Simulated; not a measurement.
# H16, r2SCAN: a self-consistent calculation at fixed positions

Program: an electronic-structure code (development build), plane waves with its own PAW datasets. The cell is a slab in vacuum. It was generated, and needn't be a real material.

## Input

Lengths are in Å, energies in eV and positions fractional. Keys for the starting density, mixing and convergence are left out.

```yaml
crystal:
  lattice:
    - [5.310488, 0.0, 0.0]
    - [0.195022, 7.431429, 0.0]
    - [0.0, 0.0, 26.937226]
  atoms:
    - { symbol: H, position: [0.997973, 0.131532, 0.029656] }
    - { symbol: H, position: [0.018623, 0.621718, 0.16954] }
    - { symbol: H, position: [0.055707, 0.136914, 0.301985] }
    - { symbol: H, position: [0.034144, 0.621178, 0.446258] }
    - { symbol: H, position: [0.053776, 0.598854, 0.032953] }
    - { symbol: H, position: [0.038429, 0.134329, 0.167952] }
    - { symbol: H, position: [0.026211, 0.641493, 0.306419] }
    - { symbol: H, position: [0.088304, 0.116602, 0.44165] }
    - { symbol: H, position: [0.479305, 0.892345, 0.099799] }
    - { symbol: H, position: [0.535256, 0.366775, 0.236377] }
    - { symbol: H, position: [0.519594, 0.869577, 0.376425] }
    - { symbol: H, position: [0.591602, 0.397165, 0.505903] }
    - { symbol: H, position: [0.511044, 0.380788, 0.097682] }
    - { symbol: H, position: [0.511099, 0.879153, 0.231428] }
    - { symbol: H, position: [0.571418, 0.391525, 0.370195] }
    - { symbol: H, position: [0.537273, 0.835636, 0.510974] }
kpoints:
  mp_grid: { grid: [4, 3, 1], shift: [0.0, 0.5, 0.0] }
magnetization:
  spin_polarized: false
scf:
  occupations: { method: fermi_dirac }
  lower_state_search: "off"
hamiltonian:
  pseudopotentials: { kind: paw }
  xc: r2scan
basis:
  ecutwfc: 500
```

## Result

- Free energy: -202.5095 eV per cell, -12.6568 eV per atom (its zero depends on the PAW datasets)
- Energy extrapolated to zero smearing: -202.0329 eV per cell
- Valence electrons: 16
- k-points at the start of the run: 7
- Spin: not polarised

Electrons near each atom are the smooth valence density's integral over a sphere (radii in Å: H 0.66). The spheres may overlap, only waves up to 11 Å⁻¹ are summed, and the values aren't ionic charges.

| Atom | Electrons |
|---|---|
| H 1 | 0.40 |
| H 2 | 0.39 |
| H 3 | 0.39 |
| H 4 | 0.38 |
| H 5 | 0.39 |
| H 6 | 0.39 |
| H 7 | 0.39 |
| H 8 | 0.39 |
| H 9 | 0.39 |
| H 10 | 0.39 |
| H 11 | 0.39 |
| H 12 | 0.39 |
| H 13 | 0.39 |
| H 14 | 0.39 |
| H 15 | 0.39 |
| H 16 | 0.39 |

Long-wave Fourier components of the smooth valence density, as its integral over the cell times exp(-iG·r), in electrons:

| h k l | d, Å | Re | Im |
|---|---|---|---|
| 0 0 1 | 26.937 | -1.16 | -9.11 |
| 0 0 2 | 13.469 | 1.36 | -0.41 |
| 0 0 3 | 8.979 | -1.21 | -2.60 |
| 0 1 0 | 7.431 | -0.41 | 0.08 |
| 0 1 1 | 7.164 | 0.10 | -0.54 |
| 0 1 -1 | 7.164 | 0.34 | -0.61 |
| 0 0 4 | 6.734 | 1.25 | -0.48 |
| 0 1 2 | 6.507 | -0.51 | 0.18 |
| 0 1 -2 | 6.507 | -0.24 | 0.26 |
| 0 1 3 | 5.725 | 0.03 | -0.27 |
| 0 1 -3 | 5.725 | 0.06 | -0.44 |
| 0 0 5 | 5.387 | -0.83 | -1.26 |
| 1 0 0 | 5.309 | -0.01 | -0.32 |
| 1 0 1 | 5.208 | 1.03 | -0.79 |

This state isn't known to be the ground state.
